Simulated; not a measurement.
# Re4Tb2, HSE06: a self-consistent calculation at fixed positions

Program: an electronic-structure code (development build), plane waves with its own PAW datasets. The cell is a known structure type with other elements put in, at an estimated volume. It was generated, and needn't be a real material.

## Input

Lengths are in Å, energies in eV and positions fractional. Keys for the starting density, mixing and convergence are left out.

```yaml
crystal:
  lattice:
    - [0.0, 3.79640698, 3.79640698]
    - [3.79640698, 0.0, 3.79640698]
    - [3.79640698, 3.79640698, 0.0]
  atoms:
    - { symbol: Re, position: [0.625, 0.625, 0.625], spin: 2.0 }
    - { symbol: Re, position: [0.125, 0.625, 0.625], spin: 2.0 }
    - { symbol: Re, position: [0.625, 0.625, 0.125], spin: 2.0 }
    - { symbol: Re, position: [0.625, 0.125, 0.625], spin: 2.0 }
    - { symbol: Tb, position: [0.0, 0.0, 0.0], spin: 6.0 }
    - { symbol: Tb, position: [0.25, 0.25, 0.25], spin: 6.0 }
kpoints:
  mp_grid: { grid: [3, 3, 3], shift: [0, 0, 0] }
magnetization:
  spin_polarized: true
scf:
  occupations: { method: fermi_dirac }
hamiltonian:
  pseudopotentials: { kind: paw }
  xc: hse06
basis:
  ecutwfc: 420
```

## Result

The hybrid ran on the mesh above. Its free energy and density were then corrected to a 4×4×4 mesh, by adding the change that a PBE run showed between the two meshes.

- Free energy: -63368.1856 eV per cell, -10561.3643 eV per atom (its zero depends on the PAW datasets)
- Valence electrons: 98
- k-points at the start of the run: 4
- Spin: collinear
- Total spin moment of the cell: about 11.4 μB

Electrons near each atom are the smooth valence density's integral over a sphere (radii in Å: Re 1.40, Tb 1.40). The spheres may overlap, only waves up to 11 Å⁻¹ are summed, and the values aren't ionic charges. The spin moments are the program's own, from other spheres that don't overlap.

| Atom | Electrons | Spin moment, μB |
|---|---|---|
| Re 1 | 13.82 | -0.10 |
| Re 2 | 13.82 | -0.10 |
| Re 3 | 13.82 | -0.10 |
| Re 4 | 13.82 | -0.10 |
| Tb 5 | 16.87 | 6.09 |
| Tb 6 | 16.87 | 6.09 |

Long-wave Fourier components of the smooth valence density, as its integral over the cell times exp(-iG·r), in electrons:

| h k l | d, Å | Re | Im |
|---|---|---|---|
| 0 0 1 | 4.384 | -1.17 | 1.17 |
| 0 1 0 | 4.384 | -1.17 | 1.17 |
| 1 0 0 | 4.384 | -1.17 | 1.17 |
| 1 1 1 | 4.384 | -1.17 | -1.17 |
| 0 1 -1 | 2.684 | 20.8 | 0.00 |
| 1 0 -1 | 2.684 | 20.8 | 0.00 |
| 1 1 2 | 2.684 | 20.8 | 0.00 |
| 1 2 1 | 2.684 | 20.8 | 0.00 |
| 1 -1 0 | 2.684 | 20.8 | 0.00 |
| 2 1 1 | 2.684 | 20.8 | 0.00 |
| 0 1 2 | 2.289 | 17.0 | 17.0 |
| 0 2 1 | 2.289 | 17.0 | 17.0 |
| 1 0 2 | 2.289 | 17.0 | 17.0 |
| 1 1 -1 | 2.289 | 17.0 | -17.0 |

This state isn't known to be the ground state. A hybrid can settle in a wrong state on a partly filled d or f shell, so these values are doubtful.
